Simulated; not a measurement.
# Sm2Pb6, PBE +U: a self-consistent calculation at fixed positions

Program: an electronic-structure code (development build), plane waves with its own PAW datasets. The cell is a known structure type with other elements put in, at an estimated volume. It was generated, and needn't be a real material.

## Input

Lengths are in Å, energies in eV and positions fractional. Keys for the starting density, mixing and convergence are left out.

```yaml
crystal:
  lattice:
    - [4.89212349, 4.89212349, 0.0]
    - [0.0, 4.89212349, 4.89212349]
    - [4.89212349, 0.0, 4.89212349]
  atoms:
    - { symbol: Sm, position: [0.0, 0.0, 0.0], spin: 5.0 }
    - { symbol: Sm, position: [0.5, 0.5, 0.5], spin: 5.0 }
    - { symbol: Pb, position: [0.0, 0.5, 0.0] }
    - { symbol: Pb, position: [0.5, 0.0, 0.5] }
    - { symbol: Pb, position: [0.0, 0.0, 0.5] }
    - { symbol: Pb, position: [0.5, 0.5, 0.0] }
    - { symbol: Pb, position: [0.0, 0.5, 0.5] }
    - { symbol: Pb, position: [0.5, 0.0, 0.0] }
kpoints:
  mp_grid: { grid: [3, 3, 3], shift: [0.0, 0.0, 0.0] }
magnetization:
  spin_polarized: true
scf:
  occupations: { method: fermi_dirac, width: 0.0545 }
hamiltonian:
  pseudopotentials: { kind: paw }
  xc: pbe
  hubbard:
    projectors: all-electron-ortho-atomic
    sites: [{ species: Sm, l: f, u_eff: 6.55 }]
basis:
  ecutwfc: 420
```

## Result

- Free energy: -87929.5572 eV per cell, -10991.1947 eV per atom (its zero depends on the PAW datasets)
- Energy extrapolated to zero smearing: -87929.5351 eV per cell
- Valence electrons: 116
- k-points at the start of the run: 14 (the crystal's symmetry wasn't imposed)
- Spin: collinear
- Total spin moment of the cell: about 12.4 μB

Electrons near each atom are the smooth valence density's integral over a sphere (radii in Å: Sm 1.40, Pb 1.40). The spheres may overlap, only waves up to 11 Å⁻¹ are summed, and the values aren't ionic charges. The spin moments are the program's own, from other spheres that don't overlap.

| Atom | Electrons | Spin moment, μB |
|---|---|---|
| Sm 1 | 13.87 | 5.98 |
| Sm 2 | 13.87 | 5.98 |
| Pb 3 | 12.04 | 0.02 |
| Pb 4 | 12.04 | 0.02 |
| Pb 5 | 12.04 | 0.02 |
| Pb 6 | 12.04 | 0.02 |
| Pb 7 | 12.04 | 0.02 |
| Pb 8 | 12.04 | 0.02 |

Long-wave Fourier components of the smooth valence density, as its integral over the cell times exp(-iG·r), in electrons:

| h k l | d, Å | Re | Im |
|---|---|---|---|
| 0 1 1 | 4.892 | 3.16 | 0.00 |
| 1 0 1 | 4.892 | 3.15 | 0.00 |
| 1 1 0 | 4.892 | 3.15 | 0.00 |
| 0 1 -1 | 3.459 | 2.72 | 0.00 |
| 1 0 -1 | 3.459 | 2.72 | 0.00 |
| 1 1 2 | 3.459 | 2.72 | 0.00 |
| 1 2 1 | 3.459 | 2.72 | 0.00 |
| 1 -1 0 | 3.459 | 2.72 | 0.00 |
| 2 1 1 | 3.459 | 2.73 | 0.00 |
| 0 0 2 | 2.825 | 58.6 | 0.00 |
| 0 2 0 | 2.825 | 58.6 | 0.00 |
| 2 0 0 | 2.825 | 58.5 | 0.00 |
| 2 2 2 | 2.825 | 58.5 | 0.00 |
| 0 2 2 | 2.446 | 49.1 | 0.00 |

This state isn't known to be the ground state. An open f shell has many self-consistent states, and a run often ends in a higher one.
